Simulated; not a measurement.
# Yb2, PBE: a self-consistent calculation at fixed positions

Program: an electronic-structure code (development build), plane waves with its own PAW datasets. The system is an isolated atom, molecule or cluster in a periodic box.

## Input

Lengths are in Å, energies in eV and positions fractional. Keys for the starting density, mixing and convergence are left out.

```yaml
crystal:
  lattice:
    - [9.543007, 0.0, 0.0]
    - [0.0, 8.015307, 0.0]
    - [0.0, 0.0, 10.920218]
  atoms:
    - { symbol: Yb, position: [0.892691, 0.041397, 0.708347] }
    - { symbol: Yb, position: [0.709894, 0.975292, 0.006695] }
kpoints:
  mp_grid: { grid: [1, 1, 1], shift: [0.0, 0.0, 0.0] }
magnetization:
  spin_polarized: false
scf:
  occupations: { method: fermi_dirac }
  lower_state_search: "off"
hamiltonian:
  pseudopotentials: { kind: paw }
  xc: pbe
basis:
  ecutwfc: 420
```

## Result

- Free energy: -27586.7549 eV per cell, -13793.3775 eV per atom (its zero depends on the PAW datasets)
- Energy extrapolated to zero smearing: -27586.7464 eV per cell
- Valence electrons: 48
- k-points at the start of the run: 1
- Spin: not polarised

Electrons near each atom are the smooth valence density's integral over a sphere (radii in Å: Yb 1.40). The spheres may overlap, only waves up to 11 Å⁻¹ are summed, and the values aren't ionic charges.

| Atom | Electrons |
|---|---|
| Yb 1 | 21.96 |
| Yb 2 | 21.97 |

Long-wave Fourier components of the smooth valence density, as its integral over the cell times exp(-iG·r), in electrons:

| h k l | d, Å | Re | Im |
|---|---|---|---|
| 0 0 1 | 10.920 | 17.0 | 21.3 |
| 1 0 0 | 9.543 | 12.1 | 36.3 |
| 0 1 0 | 8.015 | 43.6 | -2.29 |
| 1 0 1 | 7.186 | -22.3 | 34.6 |
| 1 0 -1 | 7.186 | 2.43 | 0.90 |
| 0 1 1 | 6.462 | 21.4 | 24.0 |
| 0 1 -1 | 6.462 | 10.4 | -14.5 |
| 1 1 0 | 6.138 | 11.1 | 28.2 |
| 1 -1 0 | 6.138 | 10.6 | 38.4 |
| 0 0 2 | 5.460 | 2.71 | -12.2 |
| 1 1 1 | 5.350 | -20.3 | 35.5 |
| 1 1 -1 | 5.350 | -5.76 | -1.79 |
| 1 -1 1 | 5.350 | -20.4 | 28.3 |
| 1 -1 -1 | 5.350 | 10.1 | 4.33 |

This state isn't known to be the ground state.
